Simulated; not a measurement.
# WCr, r2SCAN: a self-consistent calculation at fixed positions

Program: an electronic-structure code (development build), plane waves with its own PAW datasets. The system is an isolated atom, molecule or cluster in a periodic box.

## Input

Lengths are in Å, energies in eV and positions fractional. Keys for the starting density, mixing and convergence are left out.

```yaml
crystal:
  lattice:
    - [12.123494, 0.0, 0.0]
    - [0.0, 11.668633, 0.0]
    - [0.0, 0.0, 13.903309]
  atoms:
    - { symbol: W, position: [0.431988285, 0.449093224, 0.626727218], spin: 4.0 }
    - { symbol: Cr, position: [0.568011715, 0.550906776, 0.373272782], spin: 6.0 }
kpoints:
  mp_grid: { grid: [1, 1, 1], shift: [0.0, 0.0, 0.0] }
magnetization:
  spin_polarized: true
scf:
  occupations: { method: gaussian, width: 0.1164 }
hamiltonian:
  pseudopotentials: { kind: paw }
  xc: r2scan
basis:
  ecutwfc: 500
```

## Result

- Free energy: -13768.8080 eV per cell, -6884.4040 eV per atom (its zero depends on the PAW datasets)
- Energy extrapolated to zero smearing: -13768.8080 eV per cell
- Valence electrons: 28
- k-points at the start of the run: 1
- Spin: collinear
- Total spin moment of the cell: about 0.0 μB

Electrons near each atom are the smooth valence density's integral over a sphere (radii in Å: W 1.40, Cr 1.40). The spheres may overlap, only waves up to 11 Å⁻¹ are summed, and the values aren't ionic charges. The spin moments are the program's own, from other spheres that don't overlap.

| Atom | Electrons | Spin moment, μB |
|---|---|---|
| W 1 | 12.07 | -5.10 |
| Cr 2 | 12.78 | 5.35 |

Long-wave Fourier components of the smooth valence density, as its integral over the cell times exp(-iG·r), in electrons:

| h k l | d, Å | Re | Im |
|---|---|---|---|
| 0 0 1 | 13.903 | -19.1 | -0.07 |
| 1 0 0 | 12.123 | -24.5 | 0.06 |
| 0 1 0 | 11.669 | -25.5 | 0.05 |
| 1 0 1 | 9.137 | 24.4 | 0.11 |
| 1 0 -1 | 9.137 | 8.99 | -0.28 |
| 0 1 1 | 8.938 | 23.2 | 0.14 |
| 0 1 -1 | 8.938 | 11.5 | -0.28 |
| 1 1 0 | 8.407 | 19.0 | -0.24 |
| 1 -1 0 | 8.407 | 25.7 | -0.04 |
| 1 1 1 | 7.194 | -25.2 | -0.02 |
| 1 1 -1 | 7.194 | -0.79 | 0.51 |
| 1 -1 1 | 7.194 | -19.5 | -0.32 |
| 1 -1 -1 | 7.194 | -15.6 | 0.39 |
| 0 0 2 | 6.952 | -0.44 | 0.55 |

This state isn't known to be the ground state.
